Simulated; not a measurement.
# Co2Sb2S, a composed functional: a self-consistent calculation at fixed positions

Program: an electronic-structure code (development build), plane waves with its own PAW datasets. The cell is a crystal's, with a point defect. It was generated, and needn't be a real material.

## Input

Lengths are in Å, energies in eV and positions fractional. Keys for the starting density, mixing and convergence are left out.

```yaml
crystal:
  lattice:
    - [4.96238, -0.115883, 0.036551]
    - [-0.139164, 5.733265, 0.031513]
    - [0.027062, 0.019429, 3.426322]
  atoms:
    - { symbol: Co, position: [0.265508, 0.989603, 0.998434] }
    - { symbol: Co, position: [0.712399, 0.501145, 0.498374] }
    - { symbol: Sb, position: [0.0515, 0.371781, 0.987027] }
    - { symbol: Sb, position: [0.952696, 0.883427, 0.524444] }
    - { symbol: S, position: [0.457203, 0.613674, 0.97531] }
kpoints:
  mp_grid: { grid: [4, 3, 5], shift: [0.0, 0.5, 0.5] }
magnetization:
  spin_polarized: false
scf:
  occupations: { method: fermi_dirac }
  lower_state_search: "off"
hamiltonian:
  pseudopotentials: { kind: paw }
  xc: { exchange: r2scan, correlation: pbe }
basis:
  ecutwfc: 500
```

## Result

- Free energy: -24163.7073 eV per cell, -4832.7415 eV per atom (its zero depends on the PAW datasets)
- Energy extrapolated to zero smearing: -24163.6717 eV per cell
- Valence electrons: 70
- k-points at the start of the run: 31
- Spin: not polarised

Electrons near each atom are the smooth valence density's integral over a sphere (radii in Å: Co 1.39, Sb 1.40, S 1.32). The spheres may overlap, only waves up to 11 Å⁻¹ are summed, and the values aren't ionic charges.

| Atom | Electrons |
|---|---|
| Co 1 | 16.84 |
| Co 2 | 17.02 |
| Sb 3 | 13.30 |
| Sb 4 | 13.26 |
| S 5 | 5.61 |

Long-wave Fourier components of the smooth valence density, as its integral over the cell times exp(-iG·r), in electrons:

| h k l | d, Å | Re | Im |
|---|---|---|---|
| 0 1 0 | 5.728 | -2.96 | 3.61 |
| 1 0 0 | 4.958 | 13.6 | -1.80 |
| 1 -1 0 | 3.840 | 8.24 | -19.4 |
| 1 1 0 | 3.663 | 2.04 | -24.8 |
| 0 0 1 | 3.426 | 3.13 | 2.79 |
| 0 1 1 | 2.955 | 10.0 | -9.30 |
| 0 1 -1 | 2.925 | 11.3 | -10.2 |
| 0 2 0 | 2.864 | 25.5 | 16.0 |
| 1 0 1 | 2.839 | -0.30 | -28.4 |
| 1 0 -1 | 2.798 | -0.59 | -31.2 |
| 1 -1 1 | 2.562 | -13.9 | 12.3 |
| 1 -1 -1 | 2.551 | -13.3 | 10.5 |
| 1 -2 0 | 2.533 | -4.84 | -16.0 |
| 1 1 1 | 2.526 | -12.2 | -10.7 |

This state isn't known to be the ground state.
